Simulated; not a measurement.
# Ni2Se2, PBE +U: a self-consistent calculation at fixed positions

Program: an electronic-structure code (development build), plane waves with its own PAW datasets. The cell is a known structure type with other elements put in, at an estimated volume. It was generated, and needn't be a real material.

## Input

Lengths are in Å, energies in eV and positions fractional. Keys for the starting density, mixing and convergence are left out.

```yaml
crystal:
  lattice:
    - [5.2669532, 2.6334766, 2.6334766]
    - [2.6334766, 5.2669532, 2.6334766]
    - [2.6334766, 2.6334766, 5.2669532]
  symmetry: { detect: false, time_reversal: true }
  atoms:
    - { symbol: Ni, position: [0.0, 0.0, 0.0], spin: 2.0 }
    - { symbol: Ni, position: [0.5, 0.5, 0.5], spin: -2.0 }
    - { symbol: Se, position: [0.25, 0.25, 0.25] }
    - { symbol: Se, position: [0.75, 0.75, 0.75] }
kpoints:
  mp_grid: { grid: [6, 6, 6], shift: [0.5, 0.5, 0.5] }
magnetization:
  spin_polarized: true
scf:
  occupations: { method: fermi_dirac, width: 0.0107 }
  lower_state_search: "off"
hamiltonian:
  pseudopotentials: { kind: paw }
  xc: pbe
  hubbard:
    projectors: all-electron-ortho-atomic
    sites: [{ l: d, u_eff: 3.17, site: 0 }, { l: d, u_eff: 3.17, site: 1 }]
basis:
  ecutwfc: 420
```

## Result

- Free energy: -22615.6467 eV per cell, -5653.9117 eV per atom (its zero depends on the PAW datasets)
- Energy extrapolated to zero smearing: -22615.6466 eV per cell
- Valence electrons: 68
- k-points at the start of the run: 108
- Spin: collinear
- Total spin moment of the cell: about 0.0 μB

Electrons near each atom are the smooth valence density's integral over a sphere (radii in Å: Ni 1.38, Se 1.40). The spheres may overlap, only waves up to 11 Å⁻¹ are summed, and the values aren't ionic charges. The spin moments are the program's own, from other spheres that don't overlap.

| Atom | Electrons | Spin moment, μB |
|---|---|---|
| Ni 1 | 17.27 | 1.26 |
| Ni 2 | 17.27 | -1.26 |
| Se 3 | 15.10 | 0.00 |
| Se 4 | 15.10 | 0.00 |

Long-wave Fourier components of the smooth valence density, as the integral over the cell of the density times exp(-iG·r), in electrons:

| h k l | d, Å | Re | Im |
|---|---|---|---|
| 0 1 1 | 3.041 | 5.27 | 0.00 |
| 1 1 0 | 3.041 | 5.27 | 0.00 |
| 1 0 1 | 3.041 | 5.27 | 0.00 |
| 2 2 2 | 3.041 | 5.27 | 0.00 |
| 1 1 2 | 2.634 | 45.0 | 0.00 |
| 1 2 1 | 2.634 | 45.0 | 0.00 |
| 2 1 1 | 2.634 | 45.0 | 0.00 |
| 1 0 -1 | 1.862 | 34.2 | 0.00 |
| 3 3 2 | 1.862 | 34.2 | 0.00 |
| 0 1 -1 | 1.862 | 34.2 | 0.00 |
| 1 -1 0 | 1.862 | 34.2 | 0.00 |
| 2 3 3 | 1.862 | 34.2 | 0.00 |
| 3 2 3 | 1.862 | 34.2 | 0.00 |
| 3 2 1 | 1.588 | 4.81 | 0.00 |

This state isn't known to be the ground state.
